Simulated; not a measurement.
# Ni4Si2O8, PBE +U: a self-consistent calculation at fixed positions

Program: an electronic-structure code (development build), plane waves with its own PAW datasets. The cell is strained, with displaced atoms. It was generated, and needn't be a real material.

## Input

Lengths are in Å, energies in eV and positions fractional. Keys for the starting density, mixing and convergence are left out.

```yaml
crystal:
  lattice:
    - [-0.006237, 3.93394, 4.077433]
    - [3.87998, 0.102544, 3.968653]
    - [4.030649, 3.975829, -0.048125]
  atoms:
    - { symbol: Ni, position: [0.510822, 0.491751, 0.49574], spin: 2.0 }
    - { symbol: Ni, position: [0.982705, 0.497861, 0.511603], spin: 2.0 }
    - { symbol: Ni, position: [0.502485, 0.49172, 0.003845], spin: 2.0 }
    - { symbol: Ni, position: [0.514704, 0.983559, 0.499045], spin: -2.0 }
    - { symbol: Si, position: [0.124732, 0.126344, 0.127052] }
    - { symbol: Si, position: [0.871153, 0.883288, 0.871444] }
    - { symbol: O, position: [0.24161, 0.240735, 0.24504] }
    - { symbol: O, position: [0.234334, 0.754476, 0.756087] }
    - { symbol: O, position: [0.23556, 0.264897, 0.764674] }
    - { symbol: O, position: [0.746753, 0.234798, 0.761356] }
    - { symbol: O, position: [0.781896, 0.247917, 0.240836] }
    - { symbol: O, position: [0.754386, 0.751, 0.756625] }
    - { symbol: O, position: [0.236744, 0.76319, 0.244954] }
    - { symbol: O, position: [0.755461, 0.761348, 0.225771] }
kpoints:
  mp_grid: { grid: [4, 4, 4], shift: [0.5, 0.5, 0.0] }
magnetization:
  spin_polarized: true
scf:
  occupations: { method: fermi_dirac }
hamiltonian:
  pseudopotentials: { kind: paw }
  xc: pbe
  hubbard:
    projectors: all-electron-ortho-atomic
    sites:
      - { species: Ni, l: d, u_eff: 3.05 }
      - { species: O, l: p, u_eff: 6.91 }
basis:
  ecutwfc: 420
```

## Result

- Free energy: -29150.6045 eV per cell, -2082.1860 eV per atom (its zero depends on the PAW datasets)
- Energy extrapolated to zero smearing: -29150.6045 eV per cell
- Valence electrons: 128
- k-points at the start of the run: 32
- Spin: collinear
- Total spin moment of the cell: about 4.0 μB

Electrons near each atom are the smooth valence density's integral over a sphere (radii in Å: Ni 1.38, Si 1.40, O 0.95). The spheres may overlap, only waves up to 11 Å⁻¹ are summed, and the values aren't ionic charges. The spin moments are the program's own, from other spheres that don't overlap.

| Atom | Electrons | Spin moment, μB |
|---|---|---|
| Ni 1 | 17.85 | 1.71 |
| Ni 2 | 17.88 | 1.71 |
| Ni 3 | 17.83 | 1.72 |
| Ni 4 | 17.77 | -1.71 |
| Si 5 | 7.29 | 0.00 |
| Si 6 | 6.97 | 0.00 |
| O 7 | 5.99 | 0.03 |
| O 8 | 5.95 | 0.03 |
| O 9 | 5.93 | 0.04 |
| O 10 | 6.06 | 0.09 |
| O 11 | 6.02 | 0.03 |
| O 12 | 5.98 | 0.03 |
| O 13 | 5.99 | 0.10 |
| O 14 | 5.98 | 0.03 |

Long-wave Fourier components of the smooth valence density, as its integral over the cell times exp(-iG·r), in electrons:

| h k l | d, Å | Re | Im |
|---|---|---|---|
| 0 0 1 | 4.674 | -25.5 | 0.26 |
| 1 0 0 | 4.605 | -25.2 | 4.35 |
| 1 1 1 | 4.602 | 25.3 | 1.09 |
| 0 1 0 | 4.443 | -26.7 | -0.27 |
| 1 1 0 | 4.044 | 0.06 | -1.54 |
| 0 1 1 | 3.954 | -0.03 | -2.70 |
| 1 0 1 | 3.901 | -0.15 | -2.09 |
| 1 0 -1 | 2.885 | 1.87 | -3.65 |
| 2 1 1 | 2.831 | -1.86 | 1.05 |
| 1 1 2 | 2.830 | -1.64 | 0.86 |
| 0 1 -1 | 2.785 | 1.54 | 0.02 |
| 1 2 1 | 2.773 | -1.37 | 3.12 |
| 1 -1 0 | 2.727 | 1.52 | -0.24 |
| 2 1 0 | 2.455 | -24.3 | -3.26 |

This state isn't known to be the ground state.
